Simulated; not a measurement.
# Gd4Si4, PBE: a self-consistent calculation at fixed positions

Program: an electronic-structure code (development build), plane waves with its own PAW datasets. The cell is strained, with displaced atoms. It was generated, and needn't be a real material.

## Input

Lengths are in Å, energies in eV and positions fractional. Keys for the starting density, mixing and convergence are left out.

```yaml
crystal:
  lattice:
    - [8.097294, 0.045452, -0.054789]
    - [0.021994, 4.013063, 0.03163]
    - [-0.039534, 0.047167, 5.880105]
  atoms:
    - { symbol: Gd, position: [0.181981, 0.221004, 0.424604], spin: 7.0 }
    - { symbol: Gd, position: [0.317001, 0.712013, 0.86542], spin: 7.0 }
    - { symbol: Gd, position: [0.680508, 0.228743, 0.122268], spin: 7.0 }
    - { symbol: Gd, position: [0.788375, 0.723432, 0.626229], spin: 7.0 }
    - { symbol: Si, position: [0.523802, 0.272234, 0.620696] }
    - { symbol: Si, position: [0.937427, 0.745524, 0.088807] }
    - { symbol: Si, position: [0.031358, 0.199728, 0.829013] }
    - { symbol: Si, position: [0.444627, 0.770051, 0.368446] }
kpoints:
  mp_grid: { grid: [3, 5, 3], shift: [0.5, 0.0, 0.0] }
magnetization:
  spin_polarized: true
scf:
  occupations: { method: fermi_dirac, width: 0.0244 }
hamiltonian:
  pseudopotentials: { kind: paw }
  xc: pbe
basis:
  ecutwfc: 420
```

## Result

- Free energy: -39877.3130 eV per cell, -4984.6641 eV per atom (its zero depends on the PAW datasets)
- Energy extrapolated to zero smearing: -39877.3072 eV per cell
- Valence electrons: 88
- k-points at the start of the run: 23
- Spin: collinear
- Total spin moment of the cell: about 28.9 μB

Electrons near each atom are the smooth valence density's integral over a sphere (radii in Å: Gd 1.40, Si 1.40). The spheres may overlap, only waves up to 11 Å⁻¹ are summed, and the values aren't ionic charges. The spin moments are the program's own, from other spheres that don't overlap.

| Atom | Electrons | Spin moment, μB |
|---|---|---|
| Gd 1 | 15.78 | 6.96 |
| Gd 2 | 15.73 | 6.99 |
| Gd 3 | 15.72 | 7.00 |
| Gd 4 | 15.75 | 7.00 |
| Si 5 | 3.41 | -0.04 |
| Si 6 | 3.27 | -0.04 |
| Si 7 | 3.34 | -0.04 |
| Si 8 | 3.35 | -0.04 |

Long-wave Fourier components of the smooth valence density, as its integral over the cell times exp(-iG·r), in electrons:

| h k l | d, Å | Re | Im |
|---|---|---|---|
| 1 0 0 | 8.096 | -3.01 | 0.88 |
| 0 0 1 | 5.879 | -3.45 | 5.65 |
| 1 0 -1 | 4.788 | -12.1 | 2.84 |
| 1 0 1 | 4.727 | -6.20 | 3.89 |
| 2 0 0 | 4.048 | -30.0 | -2.65 |
| 0 1 0 | 4.013 | -0.56 | -0.07 |
| 1 1 0 | 3.611 | 0.46 | -1.86 |
| 1 -1 0 | 3.579 | 2.43 | 1.58 |
| 2 0 -1 | 3.356 | 21.2 | 7.20 |
| 0 1 1 | 3.339 | -26.0 | -3.21 |
| 2 0 1 | 3.313 | -14.7 | -0.01 |
| 0 1 -1 | 3.290 | 23.8 | 7.14 |
| 1 1 1 | 3.089 | 29.9 | 6.54 |
| 1 -1 -1 | 3.085 | -25.0 | -1.37 |

This state isn't known to be the ground state.
